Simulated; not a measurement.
# S2O2I2, revPBE: a self-consistent calculation at fixed positions

Program: an electronic-structure code (development build), plane waves with its own PAW datasets. The cell is a known structure type with other elements put in, then strained and with its atoms displaced. It was generated, and needn't be a real material.

## Input

Lengths are in Å, energies in eV and positions fractional. Keys for the starting density, mixing and convergence are left out.

```yaml
crystal:
  lattice:
    - [3.805843, 0.007847, 0.082151]
    - [0.007847, 3.884091, 0.001158]
    - [0.186354, 0.002626, 8.693237]
  atoms:
    - { symbol: S, position: [0.003529, 0.554253, 0.135646] }
    - { symbol: S, position: [0.605604, 0.945052, 0.836766] }
    - { symbol: O, position: [0.969449, 0.019913, 0.991522] }
    - { symbol: O, position: [0.490764, 0.506973, 0.987791] }
    - { symbol: I, position: [0.946324, 0.530978, 0.705374] }
    - { symbol: I, position: [0.491648, 0.946638, 0.318531] }
kpoints:
  mp_grid: { grid: [5, 5, 2], shift: [0.5, 0.0, 0.5] }
magnetization:
  spin_polarized: false
scf:
  occupations: { method: fermi_dirac, width: 0.0262 }
  lower_state_search: "off"
hamiltonian:
  pseudopotentials: { kind: paw }
  xc: revpbe
basis:
  ecutwfc: 420
```

## Result

- Free energy: -17975.8315 eV per cell, -2995.9719 eV per atom (its zero depends on the PAW datasets)
- Energy extrapolated to zero smearing: -17975.8293 eV per cell
- Valence electrons: 58
- k-points at the start of the run: 25
- Spin: not polarised

Electrons near each atom are the smooth valence density's integral over a sphere (radii in Å: S 1.32, O 0.95, I 1.40). The spheres may overlap, only waves up to 11 Å⁻¹ are summed, and the values aren't ionic charges.

| Atom | Electrons |
|---|---|
| S 1 | 4.80 |
| S 2 | 5.18 |
| O 3 | 5.38 |
| O 4 | 5.36 |
| I 5 | 15.11 |
| I 6 | 14.98 |

Long-wave Fourier components of the smooth valence density, as its integral over the cell times exp(-iG·r), in electrons:

| h k l | d, Å | Re | Im |
|---|---|---|---|
| 0 0 1 | 8.687 | 6.93 | 2.04 |
| 0 0 2 | 4.344 | -11.3 | 3.92 |
| 0 1 0 | 3.884 | -0.43 | 8.28 |
| 1 0 0 | 3.803 | -0.12 | 6.00 |
| 0 1 1 | 3.546 | -0.65 | -17.5 |
| 0 1 -1 | 3.545 | -3.00 | 14.5 |
| 1 0 1 | 3.540 | -3.37 | 16.9 |
| 1 0 -1 | 3.430 | 8.13 | -15.2 |
| 1 0 2 | 2.924 | -0.06 | -19.0 |
| 0 1 2 | 2.896 | 0.06 | 11.4 |
| 0 0 3 | 2.896 | 20.7 | -3.31 |
| 0 1 -2 | 2.895 | 2.67 | -20.3 |
| 1 0 -2 | 2.802 | -1.94 | 13.3 |
| 1 1 0 | 2.723 | -13.3 | -3.14 |

This state isn't known to be the ground state.
